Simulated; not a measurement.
# Mg2Se6B2, r2SCAN: a self-consistent calculation at fixed positions

Program: an electronic-structure code (development build), plane waves with its own PAW datasets. The cell is a known structure type with other elements put in, at an estimated volume. It was generated, and needn't be a real material.

## Input

Lengths are in Å, energies in eV and positions fractional. Keys for the starting density, mixing and convergence are left out.

```yaml
crystal:
  lattice:
    - [6.250473, 0.0, 0.0]
    - [-3.125236, 5.413072, 0.0]
    - [0.0, -3.608711, 6.569956]
  atoms:
    - { symbol: Mg, position: [0.16788, 0.33576, 0.50364] }
    - { symbol: Mg, position: [0.83212, 0.66424, 0.49636] }
    - { symbol: Se, position: [0.41104, 0.15724, 0.24522] }
    - { symbol: Se, position: [0.08798, 0.49902, 0.24522] }
    - { symbol: Se, position: [0.7462, 0.83418, 0.24522] }
    - { symbol: Se, position: [0.58896, 0.84276, 0.75478] }
    - { symbol: Se, position: [0.91202, 0.50098, 0.75478] }
    - { symbol: Se, position: [0.2538, 0.16582, 0.75478] }
    - { symbol: B, position: [0.44516, 0.89032, 0.33548] }
    - { symbol: B, position: [0.55484, 0.10968, 0.66452] }
kpoints:
  mp_grid: { grid: [4, 4, 3], shift: [0.0, 0.0, 0.5] }
magnetization:
  spin_polarized: false
scf:
  occupations: { method: fermi_dirac }
  lower_state_search: "off"
hamiltonian:
  pseudopotentials: { kind: paw }
  xc: r2scan
basis:
  ecutwfc: 500
```

## Result

- Free energy: -37037.7100 eV per cell, -3703.7710 eV per atom (its zero depends on the PAW datasets)
- Energy extrapolated to zero smearing: -37037.5817 eV per cell
- Valence electrons: 122
- k-points at the start of the run: 26
- Spin: not polarised

Electrons near each atom are the smooth valence density's integral over a sphere (radii in Å: Mg 1.40, Se 1.40, B 1.15). The spheres may overlap, only waves up to 11 Å⁻¹ are summed, and the values aren't ionic charges.

| Atom | Electrons |
|---|---|
| Mg 1 | 9.00 |
| Mg 2 | 9.00 |
| Se 3 | 14.96 |
| Se 4 | 14.96 |
| Se 5 | 14.96 |
| Se 6 | 14.96 |
| Se 7 | 14.96 |
| Se 8 | 14.96 |
| B 9 | 2.56 |
| B 10 | 2.56 |

Long-wave Fourier components of the smooth valence density, as its integral over the cell times exp(-iG·r), in electrons:

| h k l | d, Å | Re | Im |
|---|---|---|---|
| 0 0 1 | 6.570 | -17.8 | 0.00 |
| 0 1 -1 | 5.220 | 3.72 | 0.00 |
| 1 -1 0 | 5.220 | 3.72 | 0.00 |
| 1 0 0 | 5.220 | 3.72 | 0.00 |
| 0 1 0 | 4.745 | -3.87 | 0.00 |
| 1 0 -1 | 4.745 | -3.87 | 0.00 |
| 1 -1 1 | 4.745 | -3.87 | 0.00 |
| 0 1 -2 | 3.644 | -7.96 | 0.00 |
| 1 -1 -1 | 3.644 | -7.96 | 0.00 |
| 1 0 1 | 3.644 | -7.96 | 0.00 |
| 0 0 2 | 3.285 | -55.3 | 0.00 |
| 0 1 1 | 3.187 | 8.65 | 0.00 |
| 1 0 -2 | 3.187 | 8.65 | 0.00 |
| 1 -1 2 | 3.187 | 8.65 | 0.00 |

This state isn't known to be the ground state.
